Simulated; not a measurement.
# Pb2Mn2Rh4, PBE: a self-consistent calculation at fixed positions

Program: an electronic-structure code (development build), plane waves with its own PAW datasets. The cell is strained, with displaced atoms. It was generated, and needn't be a real material.

## Input

Lengths are in Å, energies in eV and positions fractional. Keys for the starting density, mixing and convergence are left out.

```yaml
crystal:
  lattice:
    - [-3.068266, -0.02759, 3.10378]
    - [3.064103, 0.008065, 3.099616]
    - [0.035655, 6.158518, -0.019525]
  atoms:
    - { symbol: Pb, position: [0.005023, 0.944132, 0.505426] }
    - { symbol: Pb, position: [0.550044, 0.529585, 0.006875] }
    - { symbol: Mn, position: [0.980636, 0.020436, 0.0105] }
    - { symbol: Mn, position: [0.501999, 0.500756, 0.511541] }
    - { symbol: Rh, position: [0.980969, 0.445263, 0.240682] }
    - { symbol: Rh, position: [0.51472, 0.026766, 0.749821] }
    - { symbol: Rh, position: [0.015558, 0.548099, 0.755062] }
    - { symbol: Rh, position: [0.493137, 0.974422, 0.272835] }
kpoints:
  mp_grid: { grid: [4, 4, 3], shift: [0.0, 0.0, 0.0] }
magnetization:
  spin_polarized: false
scf:
  occupations: { method: fermi_dirac }
  lower_state_search: "off"
hamiltonian:
  pseudopotentials: { kind: paw }
  xc: pbe
basis:
  ecutwfc: 420
```

## Result

- Free energy: -57216.7620 eV per cell, -7152.0953 eV per atom (its zero depends on the PAW datasets)
- Energy extrapolated to zero smearing: -57216.4522 eV per cell
- Valence electrons: 126
- k-points at the start of the run: 26
- Spin: not polarised

Electrons near each atom are the smooth valence density's integral over a sphere (radii in Å: Pb 1.40, Mn 1.40, Rh 1.40). The spheres may overlap, only waves up to 11 Å⁻¹ are summed, and the values aren't ionic charges.

| Atom | Electrons |
|---|---|
| Pb 1 | 12.63 |
| Pb 2 | 12.56 |
| Mn 3 | 14.71 |
| Mn 4 | 14.65 |
| Rh 5 | 16.60 |
| Rh 6 | 16.47 |
| Rh 7 | 16.66 |
| Rh 8 | 16.53 |

Long-wave Fourier components of the smooth valence density, as its integral over the cell times exp(-iG·r), in electrons:

| h k l | d, Å | Re | Im |
|---|---|---|---|
| 0 0 1 | 6.158 | -0.81 | 0.16 |
| 1 0 0 | 4.364 | 0.31 | 5.45 |
| 0 1 0 | 4.358 | 0.49 | 3.18 |
| 1 0 -1 | 3.582 | 7.30 | 5.29 |
| 0 1 1 | 3.564 | -0.77 | -4.32 |
| 0 1 -1 | 3.551 | 7.05 | -2.30 |
| 1 0 1 | 3.539 | 9.74 | 3.40 |
| 1 1 0 | 3.102 | -6.09 | -1.58 |
| 0 0 2 | 3.079 | -7.06 | -1.65 |
| 1 -1 0 | 3.066 | -7.67 | -0.65 |
| 1 1 -1 | 2.777 | 13.4 | -4.96 |
| 1 1 1 | 2.763 | -13.1 | -5.39 |
| 1 -1 -1 | 2.757 | -5.72 | 4.28 |
| 1 -1 1 | 2.732 | 7.01 | 3.86 |

This state isn't known to be the ground state.
